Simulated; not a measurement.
# AsNa2I6, HSE06: a self-consistent calculation at fixed positions

Program: an electronic-structure code (development build), plane waves with its own PAW datasets. The cell is a known structure type with other elements put in, then strained and with its atoms displaced. It was generated, and needn't be a real material.

## Input

Lengths are in Å, energies in eV and positions fractional. Keys for the starting density, mixing and convergence are left out.

```yaml
crystal:
  lattice:
    - [0.01383, 5.535861, 5.483618]
    - [5.595475, -0.033687, 5.531135]
    - [5.60453, 5.592433, -0.042742]
  atoms:
    - { symbol: As, position: [0.99368, 0.993891, 0.000377] }
    - { symbol: Na, position: [0.242466, 0.249448, 0.2627] }
    - { symbol: Na, position: [0.760418, 0.748785, 0.737072] }
    - { symbol: I, position: [0.762729, 0.23262, 0.262285] }
    - { symbol: I, position: [0.238641, 0.76458, 0.245661] }
    - { symbol: I, position: [0.241438, 0.773326, 0.76981] }
    - { symbol: I, position: [0.762894, 0.253587, 0.720446] }
    - { symbol: I, position: [0.260449, 0.231593, 0.754333] }
    - { symbol: I, position: [0.710235, 0.756905, 0.246803] }
kpoints:
  mp_grid: { grid: [2, 2, 2], shift: [0, 0, 0] }
magnetization:
  spin_polarized: false
scf:
  occupations: { method: fermi_dirac, width: 0.0127 }
hamiltonian:
  pseudopotentials: { kind: paw }
  xc: hse06
basis:
  ecutwfc: 420
```

## Result

The hybrid ran on the mesh above. Its free energy and density were then corrected to a 3×3×3 mesh, by adding the change that a PBE run showed between the two meshes.

- Free energy: -52939.6640 eV per cell, -5882.1849 eV per atom (its zero depends on the PAW datasets)
- Valence electrons: 135
- k-points at the start of the run: 8
- Spin: not polarised

Electrons near each atom are the smooth valence density's integral over a sphere (radii in Å: As 1.40, Na 1.40, I 1.40). The spheres may overlap, only waves up to 11 Å⁻¹ are summed, and the values aren't ionic charges.

| Atom | Electrons |
|---|---|
| As 1 | 13.84 |
| Na 2 | 8.04 |
| Na 3 | 8.04 |
| I 4 | 15.07 |
| I 5 | 15.09 |
| I 6 | 15.14 |
| I 7 | 15.06 |
| I 8 | 15.10 |
| I 9 | 15.07 |

Long-wave Fourier components of the smooth valence density, as its integral over the cell times exp(-iG·r), in electrons:

| h k l | d, Å | Re | Im |
|---|---|---|---|
| 0 0 1 | 6.470 | 11.2 | -0.39 |
| 0 1 0 | 6.457 | 20.6 | 0.39 |
| 1 1 1 | 6.404 | 12.1 | 0.19 |
| 1 0 0 | 6.383 | 13.9 | 0.09 |
| 0 1 1 | 5.593 | 26.4 | 6.11 |
| 1 0 1 | 5.580 | 25.3 | -3.06 |
| 1 1 0 | 5.528 | 25.9 | -5.27 |
| 0 1 -1 | 3.960 | 1.20 | 5.62 |
| 1 1 2 | 3.958 | 1.71 | 5.74 |
| 1 -1 0 | 3.942 | 0.96 | -0.23 |
| 1 2 1 | 3.933 | 2.03 | 0.72 |
| 1 0 -1 | 3.930 | 0.91 | -6.82 |
| 2 1 1 | 3.896 | 2.06 | -8.46 |
| 1 0 2 | 3.382 | 18.0 | 1.15 |

This state isn't known to be the ground state.
